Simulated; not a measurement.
# Ni4O8Na2, r2SCAN: a self-consistent calculation at fixed positions

Program: an electronic-structure code (development build), plane waves with its own PAW datasets. The cell is a known structure type with other elements put in, at an estimated volume. It was generated, and needn't be a real material.

## Input

Lengths are in Å, energies in eV and positions fractional. Keys for the starting density, mixing and convergence are left out.

```yaml
crystal:
  lattice:
    - [0.0, 5.59711405, 0.0]
    - [4.02085733, -2.79855702, 4.18438726]
    - [2.49677504, 0.0, -4.18438726]
  atoms:
    - { symbol: Ni, position: [0.6153, 0.4974, 0.2698] }
    - { symbol: Ni, position: [0.1179, 0.5026, 0.2302] }
    - { symbol: Ni, position: [0.3847, 0.5026, 0.7302] }
    - { symbol: Ni, position: [0.8821, 0.4974, 0.7698] }
    - { symbol: O, position: [0.4762, 0.7044, 0.4824] }
    - { symbol: O, position: [0.7718, 0.2956, 0.0176] }
    - { symbol: O, position: [0.5238, 0.2956, 0.5176] }
    - { symbol: O, position: [0.2282, 0.7044, 0.9824] }
    - { symbol: O, position: [0.2894, 0.3228, 0.0318] }
    - { symbol: O, position: [0.9666, 0.6772, 0.4682] }
    - { symbol: O, position: [0.7106, 0.6772, 0.9682] }
    - { symbol: O, position: [0.0334, 0.3228, 0.5318] }
    - { symbol: Na, position: [0.301, 0.0, 0.75] }
    - { symbol: Na, position: [0.699, 0.0, 0.25] }
kpoints:
  mp_grid: { grid: [4, 3, 4], shift: [0.0, 0.0, 0.5] }
magnetization:
  spin_polarized: false
scf:
  occupations: { method: methfessel_paxton, width: 0.2749 }
  lower_state_search: "off"
hamiltonian:
  pseudopotentials: { kind: paw }
  xc: r2scan
basis:
  ecutwfc: 500
```

## Result

- Free energy: -30902.1383 eV per cell, -2207.2956 eV per atom (its zero depends on the PAW datasets)
- Energy extrapolated to zero smearing: -30902.1304 eV per cell
- Valence electrons: 138
- k-points at the start of the run: 24
- Spin: not polarised

Electrons near each atom are the smooth valence density's integral over a sphere (radii in Å: Ni 1.38, O 0.95, Na 1.40). The spheres may overlap, only waves up to 11 Å⁻¹ are summed, and the values aren't ionic charges.

| Atom | Electrons |
|---|---|
| Ni 1 | 18.58 |
| Ni 2 | 18.58 |
| Ni 3 | 18.58 |
| Ni 4 | 18.58 |
| O 5 | 5.63 |
| O 6 | 5.63 |
| O 7 | 5.63 |
| O 8 | 5.63 |
| O 9 | 5.66 |
| O 10 | 5.66 |
| O 11 | 5.66 |
| O 12 | 5.66 |
| Na 13 | 8.43 |
| Na 14 | 8.43 |

Long-wave Fourier components of the smooth valence density, as its integral over the cell times exp(-iG·r), in electrons:

| h k l | d, Å | Re | Im |
|---|---|---|---|
| 0 1 0 | 5.597 | -65.0 | 0.00 |
| 1 0 0 | 5.006 | -6.53 | 0.00 |
| 1 -1 0 | 5.006 | -6.53 | 0.00 |
| 1 0 -1 | 3.648 | -8.09 | 0.00 |
| 1 -1 1 | 3.648 | 8.09 | 0.00 |
| 1 -1 -1 | 3.241 | -16.5 | 0.00 |
| 1 0 1 | 3.241 | 16.5 | 0.00 |
| 1 1 0 | 3.105 | -3.74 | 0.00 |
| 1 -2 0 | 3.105 | -3.74 | 0.00 |
| 1 1 -1 | 2.900 | -16.5 | 0.00 |
| 1 -2 1 | 2.900 | 16.5 | 0.00 |
| 2 -1 0 | 2.799 | -16.4 | 0.00 |
| 0 2 0 | 2.799 | 40.0 | 0.00 |
| 2 0 0 | 2.503 | -4.57 | 0.00 |

This state isn't known to be the ground state.
